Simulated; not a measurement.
# I2Na2O4H8, r2SCAN: a self-consistent calculation at fixed positions

Program: an electronic-structure code (development build), plane waves with its own PAW datasets. The cell is strained, with displaced atoms. It was generated, and needn't be a real material.

## Input

Lengths are in Å, energies in eV and positions fractional. Keys for the starting density, mixing and convergence are left out.

```yaml
crystal:
  lattice:
    - [6.046917, 0.020661, 0.005019]
    - [-2.987858, 6.568575, -0.026352]
    - [-1.0595, -3.180688, 6.459513]
  atoms:
    - { symbol: I, position: [0.129946, 0.863371, 0.213618] }
    - { symbol: I, position: [0.865232, 0.117334, 0.768825] }
    - { symbol: Na, position: [0.820217, 0.634903, 0.489738] }
    - { symbol: Na, position: [0.18087, 0.353765, 0.504893] }
    - { symbol: O, position: [0.377419, 0.511497, 0.295591] }
    - { symbol: O, position: [0.604857, 0.495311, 0.716416] }
    - { symbol: O, position: [0.215744, 0.72005, 0.704509] }
    - { symbol: O, position: [0.775212, 0.278973, 0.300043] }
    - { symbol: H, position: [0.383301, 0.850022, 0.733019] }
    - { symbol: H, position: [0.611032, 0.156295, 0.260895] }
    - { symbol: H, position: [0.205069, 0.725866, 0.856748] }
    - { symbol: H, position: [0.788847, 0.247681, 0.147519] }
    - { symbol: H, position: [0.259656, 0.379725, 0.146941] }
    - { symbol: H, position: [0.715847, 0.626721, 0.83226] }
    - { symbol: H, position: [0.331386, 0.624606, 0.280029] }
    - { symbol: H, position: [0.661151, 0.37456, 0.720776] }
kpoints:
  mp_grid: { grid: [4, 3, 3], shift: [0.0, 0.0, 0.0] }
magnetization:
  spin_polarized: false
scf:
  occupations: { method: tetrahedron }
  lower_state_search: "off"
hamiltonian:
  pseudopotentials: { kind: paw }
  xc: r2scan
basis:
  ecutwfc: 500
```

## Result

- Free energy: -20442.2308 eV per cell, -1277.6394 eV per atom (its zero depends on the PAW datasets)
- Valence electrons: 84
- k-points at the start of the run: 19
- Spin: not polarised

Electrons near each atom are the smooth valence density's integral over a sphere (radii in Å: I 1.40, Na 1.40, O 0.95, H 0.66). The spheres may overlap, only waves up to 11 Å⁻¹ are summed, and the values aren't ionic charges.

| Atom | Electrons |
|---|---|
| I 1 | 15.13 |
| I 2 | 15.12 |
| Na 3 | 8.29 |
| Na 4 | 8.29 |
| O 5 | 5.92 |
| O 6 | 5.99 |
| O 7 | 5.89 |
| O 8 | 5.96 |
| H 9 | 0.99 |
| H 10 | 1.14 |
| H 11 | 0.75 |
| H 12 | 0.80 |
| H 13 | 0.86 |
| H 14 | 1.21 |
| H 15 | 0.97 |
| H 16 | 0.82 |

Long-wave Fourier components of the smooth valence density, as its integral over the cell times exp(-iG·r), in electrons:

| h k l | d, Å | Re | Im |
|---|---|---|---|
| 0 0 1 | 6.449 | -15.9 | 0.20 |
| 0 1 0 | 5.893 | -4.58 | 1.13 |
| 0 1 -1 | 5.828 | 7.67 | 0.35 |
| 1 -1 0 | 5.466 | -0.06 | 0.29 |
| 1 0 0 | 5.196 | 17.7 | -0.21 |
| 1 0 -1 | 4.930 | 14.8 | -0.39 |
| 1 -1 1 | 4.301 | -22.7 | 0.39 |
| 1 -1 -1 | 4.050 | 11.2 | -3.06 |
| 0 1 1 | 3.622 | 20.8 | 2.53 |
| 0 1 -2 | 3.576 | -21.6 | 1.38 |
| 1 1 -1 | 3.560 | 9.78 | -0.13 |
| 1 0 1 | 3.513 | -15.0 | -1.14 |
| 1 -2 1 | 3.436 | -21.8 | -0.35 |
| 1 -2 0 | 3.381 | -35.9 | 2.06 |

This state isn't known to be the ground state.
